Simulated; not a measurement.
# Na2Au2O4, LDA: a self-consistent calculation at fixed positions

Program: an electronic-structure code (development build), plane waves with its own PAW datasets. The cell is a slab in vacuum. It was generated, and needn't be a real material.

## Input

Lengths are in Å, energies in eV and positions fractional. Keys for the starting density, mixing and convergence are left out.

```yaml
crystal:
  lattice:
    - [5.480074, 0.0, 0.0]
    - [0.04466, -5.764298, 0.0]
    - [0.0, 0.0, 12.784724]
  atoms:
    - { symbol: Na, position: [0.723818, 0.527577, 0.228565] }
    - { symbol: Na, position: [0.247348, 0.654796, 0.054702] }
    - { symbol: Au, position: [0.741135, 0.126791, 0.138746] }
    - { symbol: Au, position: [0.244165, 0.068298, 0.143701] }
    - { symbol: O, position: [0.983999, 0.883006, 0.173291] }
    - { symbol: O, position: [0.491494, 0.302623, 0.107163] }
    - { symbol: O, position: [0.998376, 0.304343, 0.107567] }
    - { symbol: O, position: [0.486012, 0.885258, 0.175152] }
kpoints:
  mp_grid: { grid: [4, 3, 1], shift: [0.5, 0.0, 0.0] }
magnetization:
  spin_polarized: false
scf:
  occupations: { method: fermi_dirac }
  lower_state_search: "off"
hamiltonian:
  pseudopotentials: { kind: paw }
  xc: lda
basis:
  ecutwfc: 420
```

## Result

- Free energy: -30875.3924 eV per cell, -3859.4240 eV per atom (its zero depends on the PAW datasets)
- Energy extrapolated to zero smearing: -30875.3923 eV per cell
- Valence electrons: 80
- k-points at the start of the run: 6
- Spin: not polarised

Electrons near each atom are the smooth valence density's integral over a sphere (radii in Å: Na 1.40, Au 1.40, O 0.95). The spheres may overlap, only waves up to 11 Å⁻¹ are summed, and the values aren't ionic charges.

| Atom | Electrons |
|---|---|
| Na 1 | 8.31 |
| Na 2 | 8.29 |
| Au 3 | 19.20 |
| Au 4 | 19.23 |
| O 5 | 5.76 |
| O 6 | 5.86 |
| O 7 | 5.81 |
| O 8 | 5.85 |

Long-wave Fourier components of the smooth valence density, as the integral over the cell of the density times exp(-iG·r), in electrons:

| h k l | d, Å | Re | Im |
|---|---|---|---|
| 0 0 1 | 12.785 | 47.5 | -58.2 |
| 0 0 2 | 6.392 | -12.5 | -60.9 |
| 0 1 0 | 5.764 | 18.7 | -13.7 |
| 1 0 0 | 5.480 | -1.43 | -0.29 |
| 0 1 1 | 5.255 | 1.52 | -25.8 |
| 0 1 -1 | 5.255 | 21.8 | 5.79 |
| 1 0 1 | 5.037 | 4.29 | -4.53 |
| 1 0 -1 | 5.037 | -4.68 | -7.39 |
| 0 1 2 | 4.281 | -22.1 | -20.7 |
| 0 1 -2 | 4.281 | 9.39 | 21.4 |
| 0 0 3 | 4.262 | -39.9 | -20.9 |
| 1 0 2 | 4.160 | -1.38 | -11.5 |
| 1 0 -2 | 4.160 | 4.10 | -12.4 |
| 1 1 0 | 3.987 | 9.63 | -5.52 |

This state isn't known to be the ground state.
